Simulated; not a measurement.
# Bi2Ba2S8B2, PBE: a self-consistent calculation at fixed positions

Program: an electronic-structure code (development build), plane waves with its own PAW datasets. The cell is strained, with displaced atoms. It was generated, and needn't be a real material.

## Input

Lengths are in Å, energies in eV and positions fractional. Keys for the starting density, mixing and convergence are left out.

```yaml
crystal:
  lattice:
    - [0.061572, 6.175958, 0.032513]
    - [7.48967, -3.014096, -0.062752]
    - [1.571694, -0.023556, -7.325832]
  atoms:
    - { symbol: Bi, position: [0.442226, 0.915841, 0.287582] }
    - { symbol: Bi, position: [0.549585, 0.098676, 0.733058] }
    - { symbol: Ba, position: [0.804533, 0.630609, 0.692066] }
    - { symbol: Ba, position: [0.192616, 0.359494, 0.302757] }
    - { symbol: S, position: [0.363725, 0.690909, 0.526431] }
    - { symbol: S, position: [0.654977, 0.322355, 0.43678] }
    - { symbol: S, position: [0.996565, 0.957241, 0.325611] }
    - { symbol: S, position: [0.047388, 0.094024, 0.678215] }
    - { symbol: S, position: [0.600903, 0.746581, 0.051252] }
    - { symbol: S, position: [0.873465, 0.268723, 0.922249] }
    - { symbol: S, position: [0.366072, 0.27535, 0.930414] }
    - { symbol: S, position: [0.075563, 0.70708, 0.087135] }
    - { symbol: B, position: [0.925846, 0.804759, 0.165478] }
    - { symbol: B, position: [0.083019, 0.19908, 0.851708] }
kpoints:
  mp_grid: { grid: [3, 3, 3], shift: [0.5, 0.0, 0.5] }
magnetization:
  spin_polarized: false
scf:
  occupations: { method: fermi_dirac }
  lower_state_search: "off"
hamiltonian:
  pseudopotentials: { kind: paw }
  xc: pbe
basis:
  ecutwfc: 420
```

## Result

- Free energy: -44231.0551 eV per cell, -3159.3611 eV per atom (its zero depends on the PAW datasets)
- Energy extrapolated to zero smearing: -44231.0550 eV per cell
- Valence electrons: 104
- k-points at the start of the run: 14
- Spin: not polarised

Electrons near each atom are the smooth valence density's integral over a sphere (radii in Å: Bi 1.40, Ba 1.40, S 1.32, B 1.15). The spheres may overlap, only waves up to 11 Å⁻¹ are summed, and the values aren't ionic charges.

| Atom | Electrons |
|---|---|
| Bi 1 | 12.89 |
| Bi 2 | 12.74 |
| Ba 3 | 7.32 |
| Ba 4 | 7.36 |
| S 5 | 5.55 |
| S 6 | 5.31 |
| S 7 | 5.51 |
| S 8 | 5.68 |
| S 9 | 5.28 |
| S 10 | 5.65 |
| S 11 | 5.55 |
| S 12 | 5.72 |
| B 13 | 3.41 |
| B 14 | 3.83 |

Long-wave Fourier components of the smooth valence density, as the integral over the cell of the density times exp(-iG·r), in electrons:

| h k l | d, Å | Re | Im |
|---|---|---|---|
| 0 1 0 | 7.342 | 15.4 | -2.82 |
| 0 0 1 | 7.316 | -2.92 | -0.84 |
| 0 1 1 | 5.853 | 14.1 | -1.28 |
| 1 0 0 | 5.737 | -9.85 | -1.11 |
| 1 -1 0 | 5.649 | -8.63 | -0.90 |
| 0 1 -1 | 4.700 | -16.9 | -0.16 |
| 1 0 1 | 4.687 | -7.91 | 0.25 |
| 1 -1 -1 | 4.686 | -3.69 | -0.33 |
| 1 0 -1 | 4.359 | 17.8 | 2.10 |
| 1 -1 1 | 4.283 | 10.8 | 1.53 |
| 1 1 0 | 3.877 | -10.1 | -2.14 |
| 1 -2 0 | 3.796 | -10.8 | 1.20 |
| 1 1 1 | 3.685 | -9.76 | 1.42 |
| 0 2 0 | 3.671 | -9.97 | -1.81 |

This state isn't known to be the ground state.
